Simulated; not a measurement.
# Pb2W2O8, r2SCAN with spin-orbit coupling: a self-consistent calculation at fixed positions

Program: an electronic-structure code (development build), plane waves with its own PAW datasets. The cell is strained, with displaced atoms. It was generated, and needn't be a real material.

## Input

Lengths are in Å, energies in eV and positions fractional. Keys for the starting density, mixing and convergence are left out.

```yaml
crystal:
  lattice:
    - [-0.095724, 5.370539, -0.015175]
    - [5.572847, -0.095724, 0.000354]
    - [2.73817, 2.654198, -6.188775]
  atoms:
    - { symbol: Pb, position: [0.506119, 0.502361, 0.997631] }
    - { symbol: Pb, position: [0.250418, 0.74621, 0.504518] }
    - { symbol: W, position: [0.003676, 0.004129, 0.992984] }
    - { symbol: W, position: [0.755634, 0.260439, 0.496023] }
    - { symbol: O, position: [0.184811, 0.339401, 0.854383] }
    - { symbol: O, position: [0.091423, 0.205651, 0.354223] }
    - { symbol: O, position: [0.966585, 0.803433, 0.857135] }
    - { symbol: O, position: [0.556023, 0.440109, 0.358656] }
    - { symbol: O, position: [0.559814, 0.912977, 0.647152] }
    - { symbol: O, position: [0.673939, 0.042655, 0.142011] }
    - { symbol: O, position: [0.787138, 0.435345, 0.648564] }
    - { symbol: O, position: [0.187737, 0.812773, 0.141301] }
kpoints:
  mp_grid: { grid: [4, 4, 3], shift: [0.0, 0.5, 0.0] }
magnetization:
  noncollinear: true
  spin_orbit: true
scf:
  occupations: { method: fermi_dirac, width: 0.0595 }
hamiltonian:
  pseudopotentials: { kind: paw_fr }
  xc: r2scan
basis:
  ecutwfc: 500
```

## Result

- Free energy: -49072.0127 eV per cell, -4089.3344 eV per atom (its zero depends on the PAW datasets)
- Energy extrapolated to zero smearing: -49072.0127 eV per cell
- Valence electrons: 104
- k-points at the start of the run: 24
- Spin: spinor wavefunctions, with every site's spin moment under 0.01 μB

Electrons near each atom are the smooth valence density's integral over a sphere (radii in Å: Pb 1.40, W 1.40, O 0.95). The spheres may overlap, only waves up to 11 Å⁻¹ are summed, and the values aren't ionic charges.

| Atom | Electrons |
|---|---|
| Pb 1 | 11.73 |
| Pb 2 | 11.73 |
| W 3 | 13.91 |
| W 4 | 13.66 |
| O 5 | 5.76 |
| O 6 | 5.72 |
| O 7 | 5.77 |
| O 8 | 5.74 |
| O 9 | 5.69 |
| O 10 | 5.76 |
| O 11 | 5.78 |
| O 12 | 5.73 |

Long-wave Fourier components of the smooth valence density, as the integral over the cell of the density times exp(-iG·r), in electrons:

| h k l | d, Å | Re | Im |
|---|---|---|---|
| 0 0 1 | 6.181 | 0.32 | 1.00 |
| 0 1 1 | 5.079 | 2.79 | 2.54 |
| 0 1 0 | 5.079 | 1.25 | -2.34 |
| 1 0 1 | 4.934 | 3.36 | -2.06 |
| 1 0 0 | 4.914 | 2.88 | 2.10 |
| 1 -1 0 | 3.935 | 0.01 | -0.29 |
| 1 1 1 | 3.799 | 0.34 | 0.75 |
| 1 -1 1 | 3.325 | 30.3 | -0.71 |
| 1 -1 -1 | 3.313 | 29.7 | 0.42 |
| 0 1 2 | 3.313 | 8.86 | -8.60 |
| 0 1 -1 | 3.313 | 9.83 | 8.93 |
| 1 0 2 | 3.277 | 8.55 | 9.13 |
| 1 0 -1 | 3.260 | 8.57 | -8.27 |
| 1 1 2 | 3.243 | 30.4 | -0.66 |

This state isn't known to be the ground state.
